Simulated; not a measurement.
# Cu2S2Fe4O2KP2, PBE: a self-consistent calculation at fixed positions

Program: an electronic-structure code (development build), plane waves with its own PAW datasets. The cell is a stack of two films. It was generated, and needn't be a real material.

## Input

Lengths are in Å, energies in eV and positions fractional. Keys for the starting density, mixing and convergence are left out.

```yaml
crystal:
  lattice:
    - [3.931782, -0.012041, -0.00362]
    - [0.012041, -3.884332, -0.012489]
    - [-0.014462, 0.04989, 15.594449]
  atoms:
    - { symbol: Cu, position: [0.913758, 0.850608, 0.395713] }
    - { symbol: Cu, position: [0.395789, 0.363741, 0.39996] }
    - { symbol: S, position: [0.939462, 0.343939, 0.315193] }
    - { symbol: S, position: [0.437575, 0.846014, 0.485004] }
    - { symbol: Fe, position: [0.385596, 0.374385, 0.112208] }
    - { symbol: Fe, position: [0.909328, 0.863091, 0.115306] }
    - { symbol: O, position: [0.939456, 0.338248, 0.086585] }
    - { symbol: O, position: [0.454161, 0.853303, 0.167085] }
    - { symbol: Fe, position: [0.983088, 0.211216, 0.630311] }
    - { symbol: Fe, position: [0.529468, 0.746687, 0.628102] }
    - { symbol: K, position: [0.999039, 0.719621, 0.830302] }
    - { symbol: P, position: [0.505011, 0.188818, 0.967759] }
    - { symbol: P, position: [0.509895, 0.207683, 0.709564] }
kpoints:
  mp_grid: { grid: [5, 5, 2], shift: [0.0, 0.0, 0.0] }
magnetization:
  spin_polarized: false
scf:
  occupations: { method: fermi_dirac }
  lower_state_search: "off"
hamiltonian:
  pseudopotentials: { kind: paw }
  xc: pbe
basis:
  ecutwfc: 420
```

## Result

- Free energy: -37154.0758 eV per cell, -2858.0058 eV per atom (its zero depends on the PAW datasets)
- Energy extrapolated to zero smearing: -37153.7059 eV per cell
- Valence electrons: 145
- k-points at the start of the run: 26
- Spin: not polarised

Electrons near each atom are the smooth valence density's integral over a sphere (radii in Å: Cu 1.40, S 1.32, Fe 1.40, O 0.95, K 1.40, P 1.39). The spheres may overlap, only waves up to 11 Å⁻¹ are summed, and the values aren't ionic charges.

| Atom | Electrons |
|---|---|
| Cu 1 | 18.66 |
| Cu 2 | 18.70 |
| S 3 | 5.34 |
| S 4 | 5.41 |
| Fe 5 | 15.97 |
| Fe 6 | 15.73 |
| O 7 | 5.66 |
| O 8 | 5.51 |
| Fe 9 | 15.47 |
| Fe 10 | 15.73 |
| K 11 | 7.85 |
| P 12 | 4.03 |
| P 13 | 4.76 |

Long-wave Fourier components of the smooth valence density, as its integral over the cell times exp(-iG·r), in electrons:

| h k l | d, Å | Re | Im |
|---|---|---|---|
| 0 0 1 | 15.594 | -20.3 | -21.1 |
| 0 0 2 | 7.797 | 10.1 | -23.9 |
| 0 0 3 | 5.198 | 10.9 | -43.4 |
| 1 0 0 | 3.932 | 2.86 | 1.45 |
| 0 0 4 | 3.898 | -78.4 | 9.73 |
| 0 1 0 | 3.884 | 2.17 | 2.46 |
| 1 0 -1 | 3.814 | 8.40 | -0.42 |
| 1 0 1 | 3.811 | 1.02 | -1.08 |
| 0 1 -1 | 3.775 | -1.01 | -5.75 |
| 0 1 1 | 3.763 | -5.54 | 0.27 |
| 1 0 -2 | 3.513 | -7.94 | -8.82 |
| 1 0 2 | 3.508 | -1.51 | 4.51 |
| 0 1 -2 | 3.486 | 3.47 | 2.50 |
| 0 1 2 | 3.468 | -3.94 | -7.74 |

This state isn't known to be the ground state.
